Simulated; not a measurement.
# Cd3Nb, a composed functional: a self-consistent calculation at fixed positions

Program: an electronic-structure code (development build), plane waves with its own PAW datasets. The cell is disordered. It was generated, and needn't be a real material.

## Input

Lengths are in Å, energies in eV and positions fractional. Keys for the starting density, mixing and convergence are left out.

```yaml
crystal:
  lattice:
    - [4.31778, 0.13648, 0.916305]
    - [0.6038, 4.684949, 0.720077]
    - [-0.143039, -0.134067, 4.161358]
  atoms:
    - { symbol: Cd, position: [0.257303, 0.226158, 0.553819] }
    - { symbol: Cd, position: [0.673429, 0.191063, 0.984934] }
    - { symbol: Cd, position: [0.12504, 0.718471, 0.86693] }
    - { symbol: Nb, position: [0.700943, 0.613773, 0.440868] }
kpoints:
  mp_grid: { grid: [4, 4, 5], shift: [0.0, 0.0, 0.5] }
magnetization:
  spin_polarized: false
scf:
  occupations: { method: fermi_dirac, width: 0.1168 }
  lower_state_search: "off"
hamiltonian:
  pseudopotentials: { kind: paw }
  xc: { exchange: { rpw86: 0.53, b88: 0.47 }, correlation: vwn5 }
basis:
  ecutwfc: 420
```

## Result

- Free energy: -29654.0048 eV per cell, -7413.5012 eV per atom (its zero depends on the PAW datasets)
- Energy extrapolated to zero smearing: -29653.9353 eV per cell
- Valence electrons: 73
- k-points at the start of the run: 42
- Spin: not polarised

Electrons near each atom are the smooth valence density's integral over a sphere (radii in Å: Cd 1.40, Nb 1.40). The spheres may overlap, only waves up to 11 Å⁻¹ are summed, and the values aren't ionic charges.

| Atom | Electrons |
|---|---|
| Cd 1 | 19.02 |
| Cd 2 | 18.97 |
| Cd 3 | 19.01 |
| Nb 4 | 11.24 |

Long-wave Fourier components of the smooth valence density, as its integral over the cell times exp(-iG·r), in electrons:

| h k l | d, Å | Re | Im |
|---|---|---|---|
| 0 1 0 | 4.678 | -2.11 | -9.35 |
| 1 0 0 | 4.287 | 0.41 | -4.48 |
| 0 0 1 | 4.088 | 3.16 | 15.4 |
| 1 1 0 | 3.466 | 0.17 | 14.6 |
| 1 0 1 | 3.219 | 16.3 | 19.9 |
| 0 1 1 | 3.218 | 3.72 | 6.02 |
| 0 1 -1 | 2.956 | 8.46 | 3.88 |
| 1 1 1 | 2.931 | 17.6 | 27.2 |
| 1 -1 0 | 2.924 | -5.64 | -14.8 |
| 1 0 -1 | 2.753 | -9.44 | 5.26 |
| 1 -1 1 | 2.440 | -27.8 | -6.95 |
| 1 1 -1 | 2.427 | 33.3 | 18.0 |
| 0 2 0 | 2.339 | -28.0 | -19.7 |
| 1 -1 -1 | 2.321 | -35.1 | 4.80 |

This state isn't known to be the ground state.
